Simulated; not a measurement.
# Si3Fe6V3, PBE: a self-consistent calculation at fixed positions

Program: an electronic-structure code (development build), plane waves with its own PAW datasets. The cell is a slab in vacuum. It was generated, and needn't be a real material.

## Input

Lengths are in Å, energies in eV and positions fractional. Keys for the starting density, mixing and convergence are left out.

```yaml
crystal:
  lattice:
    - [3.943689, 0.0, 0.0]
    - [2.020245, -3.448969, 0.0]
    - [0.0, 0.0, 20.795526]
  atoms:
    - { symbol: Si, position: [0.718828, 0.707443, 0.108485] }
    - { symbol: Si, position: [0.994101, 0.138137, 0.246338] }
    - { symbol: Si, position: [0.375385, 0.442815, 0.410169] }
    - { symbol: Fe, position: [0.322546, 0.407481, 0.048673] }
    - { symbol: Fe, position: [0.699492, 0.729398, 0.197252] }
    - { symbol: Fe, position: [0.997036, 0.126232, 0.37348] }
    - { symbol: Fe, position: [0.013214, 0.121249, 0.126724] }
    - { symbol: Fe, position: [0.399202, 0.447787, 0.281285] }
    - { symbol: Fe, position: [0.643252, 0.756584, 0.441672] }
    - { symbol: V, position: [0.058931, 0.024774, 0.02101] }
    - { symbol: V, position: [0.395202, 0.343877, 0.172752] }
    - { symbol: V, position: [0.698105, 0.76024, 0.328955] }
kpoints:
  mp_grid: { grid: [5, 5, 1], shift: [0.0, 0.0, 0.0] }
magnetization:
  spin_polarized: false
scf:
  occupations: { method: fermi_dirac, width: 0.0645 }
  lower_state_search: "off"
hamiltonian:
  pseudopotentials: { kind: paw }
  xc: pbe
basis:
  ecutwfc: 420
```

## Result

- Free energy: -37524.1610 eV per cell, -3127.0134 eV per atom (its zero depends on the PAW datasets)
- Energy extrapolated to zero smearing: -37524.0641 eV per cell
- Valence electrons: 147
- k-points at the start of the run: 13
- Spin: not polarised

Electrons near each atom are the smooth valence density's integral over a sphere (radii in Å: Si 1.40, Fe 1.40, V 1.40). The spheres may overlap, only waves up to 11 Å⁻¹ are summed, and the values aren't ionic charges.

| Atom | Electrons |
|---|---|
| Si 1 | 5.07 |
| Si 2 | 4.05 |
| Si 3 | 3.91 |
| Fe 4 | 16.11 |
| Fe 5 | 16.96 |
| Fe 6 | 16.17 |
| Fe 7 | 16.79 |
| Fe 8 | 16.41 |
| Fe 9 | 15.85 |
| V 10 | 12.37 |
| V 11 | 13.14 |
| V 12 | 12.61 |

Long-wave Fourier components of the smooth valence density, as its integral over the cell times exp(-iG·r), in electrons:

| h k l | d, Å | Re | Im |
|---|---|---|---|
| 0 0 1 | 20.796 | 14.8 | -96.5 |
| 0 0 2 | 10.398 | -6.10 | -5.67 |
| 0 0 3 | 6.932 | 7.68 | -30.2 |
| 0 0 4 | 5.199 | -9.07 | 0.43 |
| 0 0 5 | 4.159 | 15.0 | -5.47 |
| 0 0 6 | 3.466 | 11.7 | -8.47 |
| 0 1 0 | 3.449 | -2.11 | -3.76 |
| 1 1 0 | 3.444 | 0.18 | -6.33 |
| 1 0 0 | 3.403 | -3.91 | 2.52 |
| 0 1 1 | 3.402 | -3.09 | -14.4 |
| 0 1 -1 | 3.402 | 0.40 | -26.7 |
| 1 1 1 | 3.398 | 9.83 | 15.7 |
| 1 1 -1 | 3.398 | 14.4 | 11.2 |
| 1 0 1 | 3.358 | 15.6 | -15.6 |

This state isn't known to be the ground state.
